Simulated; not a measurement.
# GaSe6Ta2, PBE: a self-consistent calculation at fixed positions

Program: an electronic-structure code (development build), plane waves with its own PAW datasets. The cell is a crystal's, with a point defect. It was generated, and needn't be a real material.

## Input

Lengths are in Å, energies in eV and positions fractional. Keys for the starting density, mixing and convergence are left out.

```yaml
crystal:
  lattice:
    - [6.589678, 0.109132, -0.025795]
    - [-3.200328, 5.654591, 0.019634]
    - [-0.021643, 0.006526, 5.488682]
  atoms:
    - { symbol: Ga, position: [0.326882, 0.672564, 0.746778] }
    - { symbol: Se, position: [0.160005, 0.331455, 0.246179] }
    - { symbol: Se, position: [0.839702, 0.175363, 0.741845] }
    - { symbol: Se, position: [0.653754, 0.814814, 0.238499] }
    - { symbol: Se, position: [0.835763, 0.671125, 0.742643] }
    - { symbol: Se, position: [0.172041, 0.837312, 0.243604] }
    - { symbol: Se, position: [0.33919, 0.172806, 0.745552] }
    - { symbol: Ta, position: [0.00014, 0.005552, 0.000727] }
    - { symbol: Ta, position: [0.007013, 0.991672, 0.50733] }
kpoints:
  mp_grid: { grid: [3, 3, 4], shift: [0.0, 0.0, 0.0] }
magnetization:
  spin_polarized: false
scf:
  occupations: { method: fermi_dirac }
  lower_state_search: "off"
hamiltonian:
  pseudopotentials: { kind: paw }
  xc: pbe
basis:
  ecutwfc: 420
```

## Result

- Free energy: -56460.9715 eV per cell, -6273.4413 eV per atom (its zero depends on the PAW datasets)
- Energy extrapolated to zero smearing: -56460.8793 eV per cell
- Valence electrons: 135
- k-points at the start of the run: 19
- Spin: not polarised

Electrons near each atom are the smooth valence density's integral over a sphere (radii in Å: Ga 1.40, Se 1.40, Ta 1.40). The spheres may overlap, only waves up to 11 Å⁻¹ are summed, and the values aren't ionic charges.

| Atom | Electrons |
|---|---|
| Ga 1 | 11.47 |
| Se 2 | 15.31 |
| Se 3 | 15.32 |
| Se 4 | 15.16 |
| Se 5 | 15.41 |
| Se 6 | 15.37 |
| Se 7 | 15.31 |
| Ta 8 | 12.13 |
| Ta 9 | 12.18 |

Long-wave Fourier components of the smooth valence density, as its integral over the cell times exp(-iG·r), in electrons:

| h k l | d, Å | Re | Im |
|---|---|---|---|
| 1 0 0 | 5.789 | 29.4 | -11.2 |
| 0 1 0 | 5.707 | 28.0 | 10.3 |
| 1 -1 0 | 5.625 | 28.5 | 8.71 |
| 0 0 1 | 5.489 | -0.06 | 11.7 |
| 1 0 -1 | 3.994 | 12.7 | 3.26 |
| 1 0 1 | 3.972 | -13.6 | -3.52 |
| 0 1 1 | 3.961 | 14.0 | -3.74 |
| 0 1 -1 | 3.951 | -13.2 | 4.61 |
| 1 -1 -1 | 3.944 | -13.1 | 7.12 |
| 1 -1 1 | 3.913 | 13.8 | -3.51 |
| 1 1 0 | 3.343 | 1.31 | -3.48 |
| 2 -1 0 | 3.293 | 0.87 | 1.76 |
| 1 -2 0 | 3.248 | 0.65 | -2.42 |
| 2 0 0 | 2.894 | -20.8 | 6.83 |

This state isn't known to be the ground state.
